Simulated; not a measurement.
# K4As2S8Au2, a composed functional: a self-consistent calculation at fixed positions

Program: an electronic-structure code (development build), plane waves with its own PAW datasets. The cell is a known structure type with other elements put in, at an estimated volume. It was generated, and needn't be a real material.

## Input

Lengths are in Å, energies in eV and positions fractional. Keys for the starting density, mixing and convergence are left out.

```yaml
crystal:
  lattice:
    - [6.535516, 0.0, 0.0]
    - [0.0, 6.766879, 0.0]
    - [-0.445385, 0.0, 9.479466]
  atoms:
    - { symbol: K, position: [0.457, 0.25, 0.8346] }
    - { symbol: K, position: [0.543, 0.75, 0.1654] }
    - { symbol: As, position: [0.2669, 0.25, 0.2804] }
    - { symbol: As, position: [0.7331, 0.75, 0.7196] }
    - { symbol: S, position: [0.307, 0.25, 0.4939] }
    - { symbol: S, position: [0.693, 0.75, 0.5061] }
    - { symbol: S, position: [0.9061, 0.0054, 0.7622] }
    - { symbol: S, position: [0.0939, 0.5054, 0.2378] }
    - { symbol: S, position: [0.0939, 0.9946, 0.2378] }
    - { symbol: S, position: [0.9061, 0.4946, 0.7622] }
    - { symbol: Au, position: [0.0, 0.5, 0.0] }
    - { symbol: Au, position: [0.0, 0.0, 0.0] }
    - { symbol: K, position: [0.7959, 0.25, 0.4641] }
    - { symbol: K, position: [0.2041, 0.75, 0.5359] }
    - { symbol: S, position: [0.528, 0.25, 0.1738] }
    - { symbol: S, position: [0.472, 0.75, 0.8262] }
kpoints:
  mp_grid: { grid: [3, 3, 2], shift: [0.5, 0.0, 0.0] }
magnetization:
  spin_polarized: false
scf:
  occupations: { method: fermi_dirac, width: 0.0105 }
  lower_state_search: "off"
hamiltonian:
  pseudopotentials: { kind: paw }
  xc: { exchange: { rpbe: 0.41, rpw86: 0.59 }, correlation: lyp }
basis:
  ecutwfc: 420
```

## Result

- Free energy: -49649.2779 eV per cell, -3103.0799 eV per atom (its zero depends on the PAW datasets)
- Energy extrapolated to zero smearing: -49649.2779 eV per cell
- Valence electrons: 152
- k-points at the start of the run: 8
- Spin: not polarised

Electrons near each atom are the smooth valence density's integral over a sphere (radii in Å: K 1.40, As 1.40, S 1.32, Au 1.40). The spheres may overlap, only waves up to 11 Å⁻¹ are summed, and the values aren't ionic charges.

| Atom | Electrons |
|---|---|
| K 1 | 7.80 |
| K 2 | 7.80 |
| As 3 | 15.23 |
| As 4 | 15.23 |
| S 5 | 5.55 |
| S 6 | 5.55 |
| S 7 | 5.60 |
| S 8 | 5.60 |
| S 9 | 5.60 |
| S 10 | 5.60 |
| Au 11 | 17.91 |
| Au 12 | 17.91 |
| K 13 | 7.84 |
| K 14 | 7.84 |
| S 15 | 5.55 |
| S 16 | 5.55 |

Long-wave Fourier components of the smooth valence density, as the integral over the cell of the density times exp(-iG·r), in electrons:

| h k l | d, Å | Re | Im |
|---|---|---|---|
| 0 0 1 | 9.479 | 18.5 | 0.00 |
| 1 0 0 | 6.528 | 23.9 | 0.00 |
| 0 1 1 | 5.508 | -24.5 | 0.00 |
| 0 1 -1 | 5.508 | 24.5 | 0.00 |
| 1 0 -1 | 5.498 | 50.2 | 0.00 |
| 1 0 1 | 5.263 | -5.87 | 0.00 |
| 0 0 2 | 4.740 | 0.32 | 0.00 |
| 1 1 0 | 4.698 | -21.2 | 0.00 |
| 1 -1 0 | 4.698 | 21.2 | 0.00 |
| 1 1 -1 | 4.267 | 0.35 | 0.00 |
| 1 -1 -1 | 4.267 | -0.35 | 0.00 |
| 1 1 1 | 4.154 | -2.36 | 0.00 |
| 1 -1 1 | 4.154 | 2.36 | 0.00 |
| 1 0 -2 | 3.924 | 22.3 | 0.00 |

This state isn't known to be the ground state.
